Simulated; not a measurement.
# O6HfSr2H6, r2SCAN: a self-consistent calculation at fixed positions

Program: an electronic-structure code (development build), plane waves with its own PAW datasets. The cell is a known structure type with other elements put in, at an estimated volume. It was generated, and needn't be a real material.

## Input

Lengths are in Å, energies in eV and positions fractional. Keys for the starting density, mixing and convergence are left out.

```yaml
crystal:
  lattice:
    - [3.144545, 1.815504, 4.962313]
    - [-3.144545, 1.815504, 4.962313]
    - [0.0, -3.631009, 4.962313]
  atoms:
    - { symbol: O, position: [0.587, 0.866, 0.29] }
    - { symbol: O, position: [0.29, 0.587, 0.866] }
    - { symbol: O, position: [0.866, 0.29, 0.587] }
    - { symbol: O, position: [0.413, 0.134, 0.71] }
    - { symbol: O, position: [0.71, 0.413, 0.134] }
    - { symbol: O, position: [0.134, 0.71, 0.413] }
    - { symbol: Hf, position: [0.5, 0.5, 0.5] }
    - { symbol: Sr, position: [0.8323, 0.8324, 0.8323] }
    - { symbol: Sr, position: [0.1677, 0.1676, 0.1677] }
    - { symbol: H, position: [0.64, 0.94, 0.37] }
    - { symbol: H, position: [0.37, 0.64, 0.94] }
    - { symbol: H, position: [0.94, 0.37, 0.64] }
    - { symbol: H, position: [0.36, 0.06, 0.63] }
    - { symbol: H, position: [0.63, 0.36, 0.06] }
    - { symbol: H, position: [0.06, 0.63, 0.36] }
kpoints:
  mp_grid: { grid: [4, 4, 4], shift: [0.0, 0.0, 0.0] }
magnetization:
  spin_polarized: false
scf:
  occupations: { method: tetrahedron }
  lower_state_search: "off"
hamiltonian:
  pseudopotentials: { kind: paw }
  xc: r2scan
total_charge: -1
basis:
  ecutwfc: 500
```

## Result

- Free energy: -26349.4315 eV per cell, -1756.6288 eV per atom (its zero depends on the PAW datasets)
- Valence electrons: 89
- k-points at the start of the run: 36
- Spin: not polarised

Electrons near each atom are the smooth valence density's integral over a sphere (radii in Å: O 0.95, Hf 1.40, Sr 1.40, H 0.66). The spheres may overlap, only waves up to 11 Å⁻¹ are summed, and the values aren't ionic charges.

| Atom | Electrons |
|---|---|
| O 1 | 5.85 |
| O 2 | 5.85 |
| O 3 | 5.85 |
| O 4 | 5.85 |
| O 5 | 5.85 |
| O 6 | 5.85 |
| Hf 7 | 24.22 |
| Sr 8 | 8.17 |
| Sr 9 | 8.17 |
| H 10 | 0.91 |
| H 11 | 0.91 |
| H 12 | 0.91 |
| H 13 | 0.91 |
| H 14 | 0.91 |
| H 15 | 0.91 |

Long-wave Fourier components of the smooth valence density, as its integral over the cell times exp(-iG·r), in electrons:

| h k l | d, Å | Re | Im |
|---|---|---|---|
| 0 0 1 | 5.115 | -20.3 | 0.00 |
| 0 1 0 | 5.115 | -20.3 | 0.00 |
| 1 0 0 | 5.115 | -20.3 | 0.00 |
| 1 1 1 | 4.962 | -33.2 | 0.00 |
| 1 1 0 | 4.396 | 17.3 | 0.00 |
| 0 1 1 | 4.396 | 17.3 | 0.00 |
| 1 0 1 | 4.396 | 17.3 | 0.00 |
| 0 1 -1 | 3.144 | 13.6 | 0.00 |
| 1 0 -1 | 3.144 | 13.6 | 0.00 |
| 1 -1 0 | 3.144 | 13.6 | 0.00 |
| 1 1 2 | 3.073 | 9.97 | 0.00 |
| 1 2 1 | 3.073 | 9.96 | 0.00 |
| 2 1 1 | 3.073 | 9.97 | 0.00 |
| 1 1 -1 | 2.679 | -6.38 | 0.00 |

This state isn't known to be the ground state.
